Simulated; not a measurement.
# CdSc, r2SCAN: a self-consistent calculation at fixed positions

Program: an electronic-structure code (development build), plane waves with its own PAW datasets. The cell is a known structure type with other elements put in, then strained and with its atoms displaced. It was generated, and needn't be a real material.

## Input

Lengths are in Å, energies in eV and positions fractional. Keys for the starting density, mixing and convergence are left out.

```yaml
crystal:
  lattice:
    - [3.642827, 0.011721, 0.038565]
    - [0.011721, 3.740486, 0.101485]
    - [0.038565, 0.101485, 3.635479]
  atoms:
    - { symbol: Cd, position: [0.522526, 0.502996, 0.460525] }
    - { symbol: Sc, position: [0.077794, 0.918252, 0.900937] }
kpoints:
  mp_grid: { grid: [5, 5, 5], shift: [0.0, 0.5, 0.0] }
magnetization:
  spin_polarized: false
scf:
  occupations: { method: fermi_dirac, width: 0.0228 }
  lower_state_search: "off"
hamiltonian:
  pseudopotentials: { kind: paw }
  xc: r2scan
basis:
  ecutwfc: 500
```

## Result

- Free energy: -10409.0738 eV per cell, -5204.5369 eV per atom (its zero depends on the PAW datasets)
- Energy extrapolated to zero smearing: -10409.0724 eV per cell
- Valence electrons: 31
- k-points at the start of the run: 63
- Spin: not polarised

Electrons near each atom are the smooth valence density's integral over a sphere (radii in Å: Cd 1.40, Sc 1.40). The spheres may overlap, only waves up to 11 Å⁻¹ are summed, and the values aren't ionic charges.

| Atom | Electrons |
|---|---|
| Cd 1 | 18.82 |
| Sc 2 | 9.31 |

Long-wave Fourier components of the smooth valence density, as its integral over the cell times exp(-iG·r), in electrons:

| h k l | d, Å | Re | Im |
|---|---|---|---|
| 0 1 0 | 3.736 | -8.92 | 3.93 |
| 1 0 0 | 3.642 | -8.63 | -1.28 |
| 0 0 1 | 3.631 | -8.81 | 0.51 |
| 0 1 1 | 2.678 | 14.4 | 7.87 |
| 1 1 0 | 2.615 | 17.4 | -1.79 |
| 1 -1 0 | 2.601 | 14.9 | -6.05 |
| 1 0 1 | 2.599 | 17.4 | 2.02 |
| 1 0 -1 | 2.545 | 13.3 | -9.27 |
| 0 1 -1 | 2.535 | 16.6 | -3.68 |
| 1 1 1 | 2.178 | -6.41 | 1.89 |
| 1 -1 -1 | 2.138 | -9.47 | -0.94 |
| 1 -1 1 | 2.091 | -5.52 | -2.83 |
| 1 1 -1 | 2.070 | -5.20 | 1.36 |
| 0 2 0 | 1.868 | 10.3 | 2.87 |

This state isn't known to be the ground state.
